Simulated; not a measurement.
# STm, r2SCAN: a self-consistent calculation at fixed positions

Program: an electronic-structure code (development build), plane waves with its own PAW datasets. The cell is a known structure type with other elements put in, then strained and with its atoms displaced. It was generated, and needn't be a real material.

## Input

Lengths are in Å, energies in eV and positions fractional. Keys for the starting density, mixing and convergence are left out.

```yaml
crystal:
  lattice:
    - [-0.054381, 2.58651, 2.766421]
    - [2.779008, -0.099393, 2.811433]
    - [2.789745, 2.64226, -0.11013]
  atoms:
    - { symbol: S, position: [0.013989, 0.009275, 0.994255] }
    - { symbol: Tm, position: [0.508259, 0.494094, 0.492768] }
kpoints:
  mp_grid: { grid: [6, 6, 6], shift: [0.0, 0.5, 0.0] }
magnetization:
  spin_polarized: false
scf:
  occupations: { method: fermi_dirac }
  lower_state_search: standard
hamiltonian:
  pseudopotentials: { kind: paw }
  xc: r2scan
basis:
  ecutwfc: 500
```

## Result

- Free energy: -13832.6613 eV per cell, -6916.3306 eV per atom (its zero depends on the PAW datasets)
- Energy extrapolated to zero smearing: -13832.5170 eV per cell
- Valence electrons: 29
- k-points at the start of the run: 108
- Spin: not polarised

Electrons near each atom are the smooth valence density's integral over a sphere (radii in Å: S 1.32, Tm 1.40). The spheres may overlap, only waves up to 11 Å⁻¹ are summed, and the values aren't ionic charges.

| Atom | Electrons |
|---|---|
| S 1 | 5.52 |
| Tm 2 | 20.93 |

Long-wave Fourier components of the smooth valence density, as the integral over the cell of the density times exp(-iG·r), in electrons:

| h k l | d, Å | Re | Im |
|---|---|---|---|
| 0 0 1 | 3.264 | -13.5 | -0.64 |
| 0 1 0 | 3.252 | -13.5 | -0.80 |
| 1 0 0 | 3.177 | -13.4 | 0.59 |
| 1 1 1 | 3.096 | -13.3 | -0.81 |
| 1 1 0 | 2.840 | 17.8 | -0.59 |
| 0 1 1 | 2.811 | 17.6 | 1.20 |
| 1 0 1 | 2.661 | 16.8 | -0.20 |
| 1 0 -1 | 2.022 | 12.6 | -1.25 |
| 0 1 -1 | 1.999 | 12.4 | -0.17 |
| 1 2 1 | 1.974 | 12.2 | 0.65 |
| 1 -1 0 | 1.949 | 12.0 | -1.03 |
| 1 1 2 | 1.916 | 11.7 | 0.80 |
| 2 1 1 | 1.889 | 11.6 | -0.34 |
| 1 1 -1 | 1.737 | -9.76 | 0.56 |

This state isn't known to be the ground state. Spin polarisation was switched off, and a magnetic state may lie much lower.
